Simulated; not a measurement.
# Zr4C2S2, PBE: a self-consistent calculation at fixed positions

Program: an electronic-structure code (development build), plane waves with its own PAW datasets. The cell is strained, with displaced atoms. It was generated, and needn't be a real material.

## Input

Lengths are in Å, energies in eV and positions fractional. Keys for the starting density, mixing and convergence are left out.

```yaml
crystal:
  lattice:
    - [1.744748, 2.947025, 0.017103]
    - [-1.729312, 2.938113, 0.013715]
    - [0.012081, 0.063449, 12.1066]
  atoms:
    - { symbol: Zr, position: [0.331201, 0.342776, 0.101875] }
    - { symbol: Zr, position: [0.650654, 0.687683, 0.603612] }
    - { symbol: Zr, position: [0.326104, 0.329578, 0.402821] }
    - { symbol: Zr, position: [0.650157, 0.656296, 0.902282] }
    - { symbol: C, position: [0.974934, 0.011864, 0.993022] }
    - { symbol: C, position: [0.975485, 0.037819, 0.498726] }
    - { symbol: S, position: [0.647468, 0.680239, 0.248094] }
    - { symbol: S, position: [0.296055, 0.344853, 0.744098] }
kpoints:
  mp_grid: { grid: [6, 6, 2], shift: [0.5, 0.5, 0.5] }
magnetization:
  spin_polarized: false
scf:
  occupations: { method: methfessel_paxton, width: 0.0348 }
  lower_state_search: "off"
hamiltonian:
  pseudopotentials: { kind: paw }
  xc: pbe
basis:
  ecutwfc: 420
```

## Result

- Free energy: -19052.1191 eV per cell, -2381.5149 eV per atom (its zero depends on the PAW datasets)
- Energy extrapolated to zero smearing: -19052.1192 eV per cell
- Valence electrons: 68
- k-points at the start of the run: 36
- Spin: not polarised

Electrons near each atom are the smooth valence density's integral over a sphere (radii in Å: Zr 1.40, C 1.06, S 1.32). The spheres may overlap, only waves up to 11 Å⁻¹ are summed, and the values aren't ionic charges.

| Atom | Electrons |
|---|---|
| Zr 1 | 10.19 |
| Zr 2 | 10.25 |
| Zr 3 | 10.24 |
| Zr 4 | 10.27 |
| C 5 | 3.88 |
| C 6 | 3.88 |
| S 7 | 5.55 |
| S 8 | 5.57 |

Long-wave Fourier components of the smooth valence density, as the integral over the cell of the density times exp(-iG·r), in electrons:

| h k l | d, Å | Re | Im |
|---|---|---|---|
| 0 0 1 | 12.106 | -0.09 | 0.27 |
| 0 0 2 | 6.053 | 9.54 | -0.54 |
| 0 0 3 | 4.035 | 0.44 | 0.25 |
| 0 0 4 | 3.026 | -8.97 | 2.39 |
| 1 0 0 | 2.998 | -10.1 | -0.49 |
| 0 1 0 | 2.985 | -9.37 | -0.29 |
| 1 1 0 | 2.942 | -8.98 | -0.70 |
| 1 0 1 | 2.915 | -7.13 | 0.48 |
| 1 0 -1 | 2.906 | 6.78 | 0.28 |
| 0 1 1 | 2.901 | -8.33 | 0.49 |
| 0 1 -1 | 2.896 | 6.23 | 0.42 |
| 1 1 1 | 2.866 | 8.80 | 0.05 |
| 1 1 -1 | 2.852 | -6.15 | -0.13 |
| 1 0 2 | 2.694 | 2.66 | 1.22 |

This state isn't known to be the ground state.
